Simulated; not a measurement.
# Ga14Cs2Sn, RPBE: a self-consistent calculation at fixed positions

Program: an electronic-structure code (development build), plane waves with its own PAW datasets. The cell is a crystal's, with a point defect. It was generated, and needn't be a real material.

## Input

Lengths are in Å, energies in eV and positions fractional. Keys for the starting density, mixing and convergence are left out.

```yaml
crystal:
  lattice:
    - [5.869966, 3.357622, -0.038858]
    - [5.898041, -3.40623, -0.012458]
    - [-1.896831, -3.335786, -9.756567]
  atoms:
    - { symbol: Ga, position: [0.728246, 0.187675, 0.546783] }
    - { symbol: Ga, position: [0.229921, 0.856871, 0.453865] }
    - { symbol: Ga, position: [0.614052, 0.464827, 0.121206] }
    - { symbol: Ga, position: [0.411907, 0.555452, 0.883026] }
    - { symbol: Ga, position: [0.467475, 0.24073, 0.253575] }
    - { symbol: Ga, position: [0.540381, 0.802391, 0.738033] }
    - { symbol: Ga, position: [0.509435, 0.167227, 0.723043] }
    - { symbol: Ga, position: [0.043375, 0.218538, 0.266396] }
    - { symbol: Ga, position: [0.49223, 0.795389, 0.284956] }
    - { symbol: Ga, position: [0.954782, 0.769023, 0.748232] }
    - { symbol: Cs, position: [0.115637, 0.198227, 0.929631] }
    - { symbol: Cs, position: [0.877337, 0.828687, 0.093869] }
    - { symbol: Ga, position: [0.843259, 0.829582, 0.435603] }
    - { symbol: Ga, position: [0.731675, 0.602505, 0.544556] }
    - { symbol: Ga, position: [0.16126, 0.173644, 0.565798] }
    - { symbol: Ga, position: [0.291819, 0.391242, 0.446217] }
    - { symbol: Sn, position: [0.205803, 0.650542, 0.599466] }
kpoints:
  mp_grid: { grid: [4, 3, 2], shift: [0.5, 0.5, 0.0] }
magnetization:
  spin_polarized: false
scf:
  occupations: { method: fermi_dirac }
  lower_state_search: "off"
hamiltonian:
  pseudopotentials: { kind: paw }
  xc: rpbe
basis:
  ecutwfc: 420
```

## Result

- Free energy: -70427.5516 eV per cell, -4142.7972 eV per atom (its zero depends on the PAW datasets)
- Energy extrapolated to zero smearing: -70427.4602 eV per cell
- Valence electrons: 214
- k-points at the start of the run: 12
- Spin: not polarised

Electrons near each atom are the smooth valence density's integral over a sphere (radii in Å: Ga 1.40, Cs 1.40, Sn 1.40). The spheres may overlap, only waves up to 11 Å⁻¹ are summed, and the values aren't ionic charges.

| Atom | Electrons |
|---|---|
| Ga 1 | 12.03 |
| Ga 2 | 12.56 |
| Ga 3 | 12.02 |
| Ga 4 | 12.00 |
| Ga 5 | 11.85 |
| Ga 6 | 12.09 |
| Ga 7 | 12.12 |
| Ga 8 | 11.95 |
| Ga 9 | 11.94 |
| Ga 10 | 12.10 |
| Cs 11 | 6.71 |
| Cs 12 | 6.74 |
| Ga 13 | 12.57 |
| Ga 14 | 12.04 |
| Ga 15 | 12.23 |
| Ga 16 | 12.35 |
| Sn 17 | 12.99 |

Long-wave Fourier components of the smooth valence density, as its integral over the cell times exp(-iG·r), in electrons:

| h k l | d, Å | Re | Im |
|---|---|---|---|
| 0 0 1 | 9.778 | -56.5 | 6.04 |
| 1 1 0 | 5.779 | 2.67 | 7.54 |
| 0 1 0 | 5.772 | -2.67 | 9.00 |
| 1 0 -1 | 5.718 | -12.8 | 9.20 |
| 0 1 1 | 5.458 | -31.4 | -5.75 |
| 1 0 0 | 5.450 | -21.3 | -8.49 |
| 1 1 -1 | 5.443 | 26.8 | -5.72 |
| 0 0 2 | 4.889 | -1.98 | -8.65 |
| 1 1 1 | 4.611 | -7.08 | -9.75 |
| 0 1 -1 | 4.595 | 6.39 | -5.31 |
| 1 0 -2 | 4.544 | 7.05 | -2.58 |
| 1 0 1 | 4.164 | -10.7 | 9.11 |
| 0 1 2 | 4.151 | -23.9 | 5.80 |
| 1 1 -2 | 4.135 | 21.7 | 3.92 |

This state isn't known to be the ground state.
